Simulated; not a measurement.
# CaAu2Ge2, a composed functional: a self-consistent calculation at fixed positions

Program: an electronic-structure code (development build), plane waves with its own PAW datasets. The cell matches entry 7209401 of the Crystallography Open Database, at 0.973 times its volume per atom.

## Input

Lengths are in Å, energies in eV and positions fractional. Keys for the starting density, mixing and convergence are left out.

```yaml
crystal:
  lattice:
    - [-2.19457901, 2.19457901, 5.06784273]
    - [2.19457901, -2.19457901, 5.06784273]
    - [2.19457901, 2.19457901, -5.06784273]
  atoms:
    - { symbol: Ca, position: [0.0, 0.0, 0.0] }
    - { symbol: Au, position: [0.75, 0.25, 0.5] }
    - { symbol: Au, position: [0.25, 0.75, 0.5] }
    - { symbol: Ge, position: [0.379, 0.379, 0.0] }
    - { symbol: Ge, position: [0.621, 0.621, 0.0] }
kpoints:
  mp_grid: { grid: [5, 5, 6], shift: [0.5, 0.5, 0.0] }
magnetization:
  spin_polarized: false
scf:
  occupations: { method: fermi_dirac }
  lower_state_search: "off"
hamiltonian:
  pseudopotentials: { kind: paw }
  xc: { exchange: r2scan, correlation: pbe }
basis:
  ecutwfc: 500
```

## Result

- Free energy: -36751.8363 eV per cell, -7350.3673 eV per atom (its zero depends on the PAW datasets)
- Energy extrapolated to zero smearing: -36751.8114 eV per cell
- Valence electrons: 76
- k-points at the start of the run: 48
- Spin: not polarised

Electrons near each atom are the smooth valence density's integral over a sphere (radii in Å: Ca 1.40, Au 1.40, Ge 1.40). The spheres may overlap, only waves up to 11 Å⁻¹ are summed, and the values aren't ionic charges.

| Atom | Electrons |
|---|---|
| Ca 1 | 8.40 |
| Au 2 | 18.06 |
| Au 3 | 18.06 |
| Ge 4 | 13.22 |
| Ge 5 | 13.22 |

Long-wave Fourier components of the smooth valence density, as its integral over the cell times exp(-iG·r), in electrons:

| h k l | d, Å | Re | Im |
|---|---|---|---|
| 1 1 -1 | 5.068 | -22.8 | 0.00 |
| 0 1 0 | 4.028 | -9.33 | 0.00 |
| 0 1 -1 | 4.028 | -9.33 | 0.00 |
| 1 0 0 | 4.028 | -9.33 | 0.00 |
| 1 0 -1 | 4.028 | -9.33 | 0.00 |
| 0 0 1 | 3.104 | 1.22 | 0.00 |
| 1 -1 0 | 3.104 | 1.22 | 0.00 |
| 1 2 -2 | 2.677 | 16.7 | 0.00 |
| 1 2 -1 | 2.677 | 16.7 | 0.00 |
| 2 1 -2 | 2.677 | 16.7 | 0.00 |
| 2 1 -1 | 2.677 | 16.7 | 0.00 |
| 0 2 -1 | 2.647 | 26.6 | 0.00 |
| 1 1 0 | 2.647 | 26.6 | 0.00 |
| 1 1 -2 | 2.647 | 26.6 | 0.00 |

This state isn't known to be the ground state.
